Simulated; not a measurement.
# Nb8P8S8, r2SCAN: a self-consistent calculation at fixed positions

Program: an electronic-structure code (development build), plane waves with its own PAW datasets. The cell is a slab in vacuum. It was generated, and needn't be a real material.

## Input

Lengths are in Å, energies in eV and positions fractional. Keys for the starting density, mixing and convergence are left out.

```yaml
crystal:
  lattice:
    - [4.744628, 0.0, 0.0]
    - [-0.004478, 3.433034, 0.0]
    - [0.0, 0.0, 35.425218]
  atoms:
    - { symbol: Nb, position: [0.159067, 0.322618, 0.154681] }
    - { symbol: Nb, position: [0.649355, 0.809983, 0.320351] }
    - { symbol: Nb, position: [0.166586, 0.280839, 0.488886] }
    - { symbol: Nb, position: [0.648674, 0.769884, 0.655356] }
    - { symbol: Nb, position: [0.163338, 0.322286, 0.07064] }
    - { symbol: Nb, position: [0.671477, 0.799517, 0.238957] }
    - { symbol: Nb, position: [0.152035, 0.273757, 0.406211] }
    - { symbol: Nb, position: [0.658302, 0.75523, 0.573746] }
    - { symbol: P, position: [0.904061, 0.822524, 0.111323] }
    - { symbol: P, position: [0.396342, 0.294661, 0.279251] }
    - { symbol: P, position: [0.87522, 0.772288, 0.448979] }
    - { symbol: P, position: [0.401539, 0.266928, 0.617026] }
    - { symbol: P, position: [0.421753, 0.823577, 0.109408] }
    - { symbol: P, position: [0.935002, 0.294835, 0.278596] }
    - { symbol: P, position: [0.425233, 0.783731, 0.447536] }
    - { symbol: P, position: [0.91384, 0.282656, 0.614511] }
    - { symbol: S, position: [0.167185, 0.848875, 0.016764] }
    - { symbol: S, position: [0.653214, 0.30428, 0.179345] }
    - { symbol: S, position: [0.145833, 0.794689, 0.349952] }
    - { symbol: S, position: [0.672575, 0.271302, 0.517648] }
    - { symbol: S, position: [0.668018, 0.345409, 0.042401] }
    - { symbol: S, position: [0.159368, 0.82285, 0.207628] }
    - { symbol: S, position: [0.661729, 0.282862, 0.378081] }
    - { symbol: S, position: [0.14802, 0.768383, 0.542973] }
kpoints:
  mp_grid: { grid: [4, 5, 1], shift: [0.0, 0.5, 0.0] }
magnetization:
  spin_polarized: false
scf:
  occupations: { method: fermi_dirac, width: 0.0167 }
  lower_state_search: "off"
hamiltonian:
  pseudopotentials: { kind: paw }
  xc: r2scan
basis:
  ecutwfc: 500
```

## Result

- Free energy: -49846.2446 eV per cell, -2076.9269 eV per atom (its zero depends on the PAW datasets)
- Energy extrapolated to zero smearing: -49846.2355 eV per cell
- Valence electrons: 192
- k-points at the start of the run: 11
- Spin: not polarised

Electrons near each atom are the smooth valence density's integral over a sphere (radii in Å: Nb 1.40, P 1.39, S 1.32). The spheres may overlap, only waves up to 11 Å⁻¹ are summed, and the values aren't ionic charges.

| Atom | Electrons |
|---|---|
| Nb 1 | 11.44 |
| Nb 2 | 11.39 |
| Nb 3 | 11.43 |
| Nb 4 | 11.37 |
| Nb 5 | 11.49 |
| Nb 6 | 11.39 |
| Nb 7 | 11.37 |
| Nb 8 | 11.41 |
| P 9 | 4.90 |
| P 10 | 4.99 |
| P 11 | 4.93 |
| P 12 | 4.96 |
| P 13 | 4.89 |
| P 14 | 4.96 |
| P 15 | 5.01 |
| P 16 | 4.93 |
| S 17 | 5.16 |
| S 18 | 5.48 |
| S 19 | 5.48 |
| S 20 | 5.49 |
| S 21 | 5.17 |
| S 22 | 5.51 |
| S 23 | 5.47 |
| S 24 | 5.50 |

Long-wave Fourier components of the smooth valence density, as its integral over the cell times exp(-iG·r), in electrons:

| h k l | d, Å | Re | Im |
|---|---|---|---|
| 0 0 1 | 35.425 | -42.7 | -65.1 |
| 0 0 2 | 17.713 | 15.9 | -36.5 |
| 0 0 3 | 11.808 | 0.68 | -0.24 |
| 0 0 4 | 8.856 | -12.1 | -12.9 |
| 0 0 5 | 7.085 | 2.71 | -14.9 |
| 0 0 6 | 5.904 | 1.66 | -0.97 |
| 0 0 7 | 5.061 | -9.25 | -5.05 |
| 1 0 0 | 4.745 | -0.14 | 0.35 |
| 1 0 1 | 4.703 | -1.70 | -19.4 |
| 1 0 -1 | 4.703 | 16.7 | -5.30 |
| 1 0 2 | 4.583 | 17.3 | -17.6 |
| 1 0 -2 | 4.583 | 9.62 | -24.2 |
| 0 0 8 | 4.428 | -1.97 | -10.0 |
| 1 0 3 | 4.402 | -44.2 | -0.02 |

This state isn't known to be the ground state.
